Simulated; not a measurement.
# SnZr2Sb3, a composed functional: a self-consistent calculation at fixed positions

Program: an electronic-structure code (development build), plane waves with its own PAW datasets. The cell is a known structure type with other elements put in, at an estimated volume, with no exact symmetry. It was generated, and needn't be a real material.

## Input

Lengths are in Å, energies in eV and positions fractional. Keys for the starting density, mixing and convergence are left out.

```yaml
crystal:
  lattice:
    - [4.16677317, -0.05250456, 0.1363428]
    - [-0.05250456, 4.12420477, -0.15499513]
    - [0.30093055, -0.34209965, 8.81408019]
  atoms:
    - { symbol: Sn, position: [0.005912, 0.020285, 0.006363] }
    - { symbol: Zr, position: [0.009716, 0.498298, 0.726839] }
    - { symbol: Zr, position: [0.51728, 0.018025, 0.263606] }
    - { symbol: Sb, position: [0.487782, 0.500306, 0.992712] }
    - { symbol: Sb, position: [0.957801, 0.521052, 0.394242] }
    - { symbol: Sb, position: [0.484475, 0.997652, 0.613996] }
kpoints:
  mp_grid: { grid: [4, 5, 2], shift: [0.5, 0.5, 0.5] }
magnetization:
  spin_polarized: false
scf:
  occupations: { method: gaussian, width: 0.1787 }
  lower_state_search: "off"
hamiltonian:
  pseudopotentials: { kind: paw }
  xc:
    exchange: { pbe: { weight: 1.0, kappa: 0.958, mu: 0.1938 } }
    correlation: { pbe: { weight: 1.0, beta: 0.0857 } }
basis:
  ecutwfc: 420
```

## Result

- Free energy: -33700.4251 eV per cell, -5616.7375 eV per atom (its zero depends on the PAW datasets)
- Energy extrapolated to zero smearing: -33700.4050 eV per cell
- Valence electrons: 83
- k-points at the start of the run: 20
- Spin: not polarised

Electrons near each atom are the smooth valence density's integral over a sphere (radii in Å: Sn 1.40, Zr 1.40, Sb 1.40). The spheres may overlap, only waves up to 11 Å⁻¹ are summed, and the values aren't ionic charges.

| Atom | Electrons |
|---|---|
| Sn 1 | 12.36 |
| Zr 2 | 9.92 |
| Zr 3 | 9.90 |
| Sb 4 | 13.20 |
| Sb 5 | 13.11 |
| Sb 6 | 13.12 |

Long-wave Fourier components of the smooth valence density, as its integral over the cell times exp(-iG·r), in electrons:

| h k l | d, Å | Re | Im |
|---|---|---|---|
| 0 0 1 | 8.781 | 2.83 | 0.60 |
| 0 0 2 | 4.391 | 9.98 | -1.00 |
| 1 0 0 | 4.159 | -1.06 | 1.01 |
| 0 1 0 | 4.114 | -0.82 | -0.62 |
| 1 0 1 | 3.857 | 2.40 | -1.84 |
| 0 1 -1 | 3.838 | -0.07 | -0.07 |
| 1 0 -1 | 3.667 | -4.87 | -3.00 |
| 0 1 1 | 3.623 | -0.18 | -4.20 |
| 1 0 2 | 3.123 | -3.14 | 12.5 |
| 0 1 -2 | 3.121 | -0.82 | 16.6 |
| 1 -1 0 | 2.957 | -11.5 | -2.27 |
| 0 0 3 | 2.927 | 28.5 | -0.08 |
| 1 0 -2 | 2.925 | 3.47 | -13.5 |
| 0 1 2 | 2.896 | -2.73 | -15.7 |

This state isn't known to be the ground state.
